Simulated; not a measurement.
# MoNi2, PBE: a self-consistent calculation at fixed positions

Program: an electronic-structure code (development build), plane waves with its own PAW datasets. The cell is a known structure type with other elements put in, at an estimated volume. It was generated, and needn't be a real material.

## Input

Lengths are in Å, energies in eV and positions fractional. Keys for the starting density, mixing and convergence are left out.

```yaml
crystal:
  lattice:
    - [0.0, 0.0, 3.690394]
    - [2.590346, 0.0, 0.0]
    - [1.295173, 3.882691, -1.845197]
  atoms:
    - { symbol: Mo, position: [0.0, 0.0, 0.0] }
    - { symbol: Ni, position: [0.353, 0.647, 0.706] }
    - { symbol: Ni, position: [0.647, 0.353, 0.294] }
kpoints:
  mp_grid: { grid: [5, 7, 5], shift: [0.0, 0.5, 0.0] }
magnetization:
  spin_polarized: false
scf:
  occupations: { method: fermi_dirac }
  lower_state_search: "off"
hamiltonian:
  pseudopotentials: { kind: paw }
  xc: pbe
basis:
  ecutwfc: 420
```

## Result

- Free energy: -16635.3216 eV per cell, -5545.1072 eV per atom (its zero depends on the PAW datasets)
- Energy extrapolated to zero smearing: -16635.2826 eV per cell
- Valence electrons: 50
- k-points at the start of the run: 54
- Spin: not polarised

Electrons near each atom are the smooth valence density's integral over a sphere (radii in Å: Mo 1.40, Ni 1.38). The spheres may overlap, only waves up to 11 Å⁻¹ are summed, and the values aren't ionic charges.

| Atom | Electrons |
|---|---|
| Mo 1 | 13.04 |
| Ni 2 | 18.04 |
| Ni 3 | 18.04 |

Long-wave Fourier components of the smooth valence density, as its integral over the cell times exp(-iG·r), in electrons:

| h k l | d, Å | Re | Im |
|---|---|---|---|
| 0 0 1 | 3.883 | 1.42 | 0.00 |
| 1 0 0 | 3.333 | -8.68 | 0.00 |
| 1 0 -1 | 3.333 | -8.68 | 0.00 |
| 0 1 0 | 2.457 | -8.70 | 0.00 |
| 0 1 1 | 2.457 | -8.70 | 0.00 |
| 1 1 0 | 2.120 | 26.6 | 0.00 |
| 1 -1 -1 | 2.120 | 26.6 | 0.00 |
| 1 0 1 | 2.119 | 25.2 | 0.00 |
| 1 0 -2 | 2.119 | 25.2 | 0.00 |
| 0 0 2 | 1.941 | -13.2 | 0.00 |
| 1 1 1 | 1.861 | -1.59 | 0.00 |
| 1 1 -1 | 1.861 | -1.59 | 0.00 |
| 1 -1 0 | 1.861 | -1.59 | 0.00 |
| 1 -1 -2 | 1.861 | -1.59 | 0.00 |

This state isn't known to be the ground state.
